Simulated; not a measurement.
# S, PBE: a self-consistent calculation at fixed positions

Program: an electronic-structure code (development build), plane waves with its own PAW datasets. The system is an isolated atom, molecule or cluster in a periodic box.

## Input

Lengths are in Å, energies in eV and positions fractional. Keys for the starting density, mixing and convergence are left out.

```yaml
crystal:
  lattice:
    - [8.331259, 0.0, 0.0]
    - [0.0, 6.929728, 0.0]
    - [0.0, 0.0, 5.839082]
  atoms:
    - { symbol: S, position: [0.006868, 0.034831, 0.738896] }
kpoints:
  mp_grid: { grid: [1, 1, 1], shift: [0.0, 0.0, 0.0] }
magnetization:
  spin_polarized: false
scf:
  occupations: { method: fermi_dirac }
  lower_state_search: "off"
hamiltonian:
  pseudopotentials: { kind: paw }
  xc: pbe
basis:
  ecutwfc: 420
```

## Result

- Free energy: -898.3019 eV per cell, -898.3019 eV per atom (its zero depends on the PAW datasets)
- Energy extrapolated to zero smearing: -898.1110 eV per cell
- Valence electrons: 6
- k-points at the start of the run: 1
- Spin: not polarised

Electrons near each atom are the smooth valence density's integral over a sphere (radii in Å: S 1.32). The spheres may overlap, only waves up to 11 Å⁻¹ are summed, and the values aren't ionic charges.

| Atom | Electrons |
|---|---|
| S 1 | 4.70 |

Long-wave Fourier components of the smooth valence density, as its integral over the cell times exp(-iG·r), in electrons:

| h k l | d, Å | Re | Im |
|---|---|---|---|
| 1 0 0 | 8.331 | 5.31 | -0.23 |
| 0 1 0 | 6.930 | 4.93 | -1.10 |
| 0 0 1 | 5.839 | -0.33 | 4.72 |
| 1 1 0 | 5.328 | 4.34 | -1.16 |
| 1 -1 0 | 5.328 | 4.42 | 0.79 |
| 1 0 1 | 4.782 | -0.11 | 4.21 |
| 1 0 -1 | 4.782 | -0.47 | -4.19 |
| 0 1 1 | 4.465 | 0.59 | 3.96 |
| 0 1 -1 | 4.465 | -1.14 | -3.84 |
| 2 0 0 | 4.166 | 3.74 | -0.32 |
| 1 1 1 | 3.936 | 0.68 | 3.51 |
| 1 1 -1 | 3.936 | -1.16 | -3.38 |
| 1 -1 1 | 3.936 | -0.87 | 3.47 |
| 1 -1 -1 | 3.936 | 0.38 | -3.55 |

This state isn't known to be the ground state.
